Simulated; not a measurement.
# Th2Cl8, a composed functional: a self-consistent calculation at fixed positions

Program: an electronic-structure code (development build), plane waves with its own PAW datasets. The cell is a known structure type with other elements put in, at an estimated volume. It was generated, and needn't be a real material.

## Input

Lengths are in Å, energies in eV and positions fractional. Keys for the starting density, mixing and convergence are left out.

```yaml
crystal:
  lattice:
    - [6.494049, 0.0, 0.0]
    - [0.0, 7.571772, 0.0]
    - [-2.077069, 0.0, 6.015181]
  atoms:
    - { symbol: Th, position: [0.5, 0.33737, 0.25] }
    - { symbol: Th, position: [0.5, 0.66263, 0.75] }
    - { symbol: Cl, position: [0.2742, 0.6063, 0.0029] }
    - { symbol: Cl, position: [0.7258, 0.6063, 0.4971] }
    - { symbol: Cl, position: [0.7258, 0.3937, 0.9971] }
    - { symbol: Cl, position: [0.2742, 0.3937, 0.5029] }
    - { symbol: Cl, position: [0.2443, 0.1375, 0.0233] }
    - { symbol: Cl, position: [0.7557, 0.1375, 0.4767] }
    - { symbol: Cl, position: [0.7557, 0.8625, 0.9767] }
    - { symbol: Cl, position: [0.2443, 0.8625, 0.5233] }
kpoints:
  mp_grid: { grid: [3, 3, 3], shift: [0.5, 0.5, 0.0] }
magnetization:
  spin_polarized: false
scf:
  occupations: { method: fermi_dirac }
  lower_state_search: "off"
hamiltonian:
  pseudopotentials: { kind: paw }
  xc: { exchange: pbe, correlation: vwn5 }
basis:
  ecutwfc: 420
```

## Result

- Free energy: -35483.2399 eV per cell, -3548.3240 eV per atom (its zero depends on the PAW datasets)
- Energy extrapolated to zero smearing: -35483.2399 eV per cell
- Valence electrons: 80
- k-points at the start of the run: 10
- Spin: not polarised

Electrons near each atom are the smooth valence density's integral over a sphere (radii in Å: Th 1.40, Cl 1.28). The spheres may overlap, only waves up to 11 Å⁻¹ are summed, and the values aren't ionic charges.

| Atom | Electrons |
|---|---|
| Th 1 | 8.95 |
| Th 2 | 8.95 |
| Cl 3 | 6.39 |
| Cl 4 | 6.39 |
| Cl 5 | 6.39 |
| Cl 6 | 6.39 |
| Cl 7 | 6.39 |
| Cl 8 | 6.39 |
| Cl 9 | 6.39 |
| Cl 10 | 6.39 |

Long-wave Fourier components of the smooth valence density, as the integral over the cell of the density times exp(-iG·r), in electrons:

| h k l | d, Å | Re | Im |
|---|---|---|---|
| 0 1 0 | 7.572 | -13.3 | 0.00 |
| 1 0 0 | 6.138 | -20.2 | 0.00 |
| 1 1 0 | 4.768 | 10.7 | 0.00 |
| 1 -1 0 | 4.768 | 10.7 | 0.00 |
| 0 1 1 | 4.710 | -14.4 | 0.00 |
| 0 1 -1 | 4.710 | 14.4 | 0.00 |
| 1 1 -1 | 4.306 | -14.2 | 0.00 |
| 1 -1 -1 | 4.306 | 14.2 | 0.00 |
| 0 2 0 | 3.786 | -3.91 | 0.00 |
| 1 1 1 | 3.346 | 5.62 | 0.00 |
| 1 -1 1 | 3.346 | -5.62 | 0.00 |
| 1 2 0 | 3.222 | 3.40 | 0.00 |
| 1 -2 0 | 3.222 | 3.40 | 0.00 |
| 0 2 1 | 3.204 | 5.34 | 0.00 |

This state isn't known to be the ground state.
